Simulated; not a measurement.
# SrCu2P2O8, r2SCAN: a self-consistent calculation at fixed positions

Program: an electronic-structure code (development build), plane waves with its own PAW datasets. The cell is a known structure type with other elements put in, at an estimated volume. It was generated, and needn't be a real material.

## Input

Lengths are in Å, energies in eV and positions fractional. Keys for the starting density, mixing and convergence are left out.

```yaml
crystal:
  lattice:
    - [2.38513409, 4.13117255, 0.0]
    - [-2.38513409, 4.13117255, 0.0]
    - [-2.38513409, 1.37705454, 7.70124917]
  atoms:
    - { symbol: Sr, position: [0.5, 0.0, 0.5] }
    - { symbol: Cu, position: [0.33117, 0.33766, 0.99351] }
    - { symbol: Cu, position: [0.66883, 0.66234, 0.00649] }
    - { symbol: P, position: [0.07358, 0.85284, 0.22074] }
    - { symbol: P, position: [0.92642, 0.14716, 0.77926] }
    - { symbol: O, position: [0.138, 0.724, 0.414] }
    - { symbol: O, position: [0.862, 0.276, 0.586] }
    - { symbol: O, position: [0.06129, 0.20042, 0.15537] }
    - { symbol: O, position: [0.73829, 0.90592, 0.15537] }
    - { symbol: O, position: [0.35579, 0.58292, 0.15537] }
    - { symbol: O, position: [0.93871, 0.79958, 0.84463] }
    - { symbol: O, position: [0.26171, 0.09408, 0.84463] }
    - { symbol: O, position: [0.64421, 0.41708, 0.84463] }
kpoints:
  mp_grid: { grid: [5, 5, 3], shift: [0.0, 0.5, 0.0] }
magnetization:
  spin_polarized: false
scf:
  occupations: { method: fermi_dirac }
  lower_state_search: "off"
hamiltonian:
  pseudopotentials: { kind: paw }
  xc: r2scan
basis:
  ecutwfc: 500
```

## Result

- Free energy: -22890.4363 eV per cell, -1760.8028 eV per atom (its zero depends on the PAW datasets)
- Energy extrapolated to zero smearing: -22890.2995 eV per cell
- Valence electrons: 106
- k-points at the start of the run: 38
- Spin: not polarised

Electrons near each atom are the smooth valence density's integral over a sphere (radii in Å: Sr 1.40, Cu 1.40, P 1.39, O 0.95). The spheres may overlap, only waves up to 11 Å⁻¹ are summed, and the values aren't ionic charges.

| Atom | Electrons |
|---|---|
| Sr 1 | 7.87 |
| Cu 2 | 18.94 |
| Cu 3 | 18.94 |
| P 4 | 9.84 |
| P 5 | 9.84 |
| O 6 | 5.95 |
| O 7 | 5.95 |
| O 8 | 5.94 |
| O 9 | 5.94 |
| O 10 | 5.94 |
| O 11 | 5.94 |
| O 12 | 5.94 |
| O 13 | 5.94 |

Long-wave Fourier components of the smooth valence density, as its integral over the cell times exp(-iG·r), in electrons:

| h k l | d, Å | Re | Im |
|---|---|---|---|
| 0 0 1 | 7.701 | 38.5 | 0.00 |
| 1 1 0 | 4.067 | -8.06 | 0.00 |
| 1 0 0 | 4.067 | -8.06 | 0.00 |
| 0 1 1 | 4.067 | -8.06 | 0.00 |
| 1 1 1 | 3.890 | -6.84 | 0.00 |
| 0 1 0 | 3.890 | -6.84 | 0.00 |
| 1 0 -1 | 3.890 | -6.84 | 0.00 |
| 0 0 2 | 3.851 | 26.5 | 0.00 |
| 1 1 -1 | 3.360 | -18.8 | 0.00 |
| 0 1 2 | 3.360 | -18.8 | 0.00 |
| 1 0 1 | 3.360 | -18.8 | 0.00 |
| 0 1 -1 | 3.080 | -26.0 | 0.00 |
| 1 0 -2 | 3.080 | -26.0 | 0.00 |
| 1 1 2 | 3.080 | -26.0 | 0.00 |

This state isn't known to be the ground state.
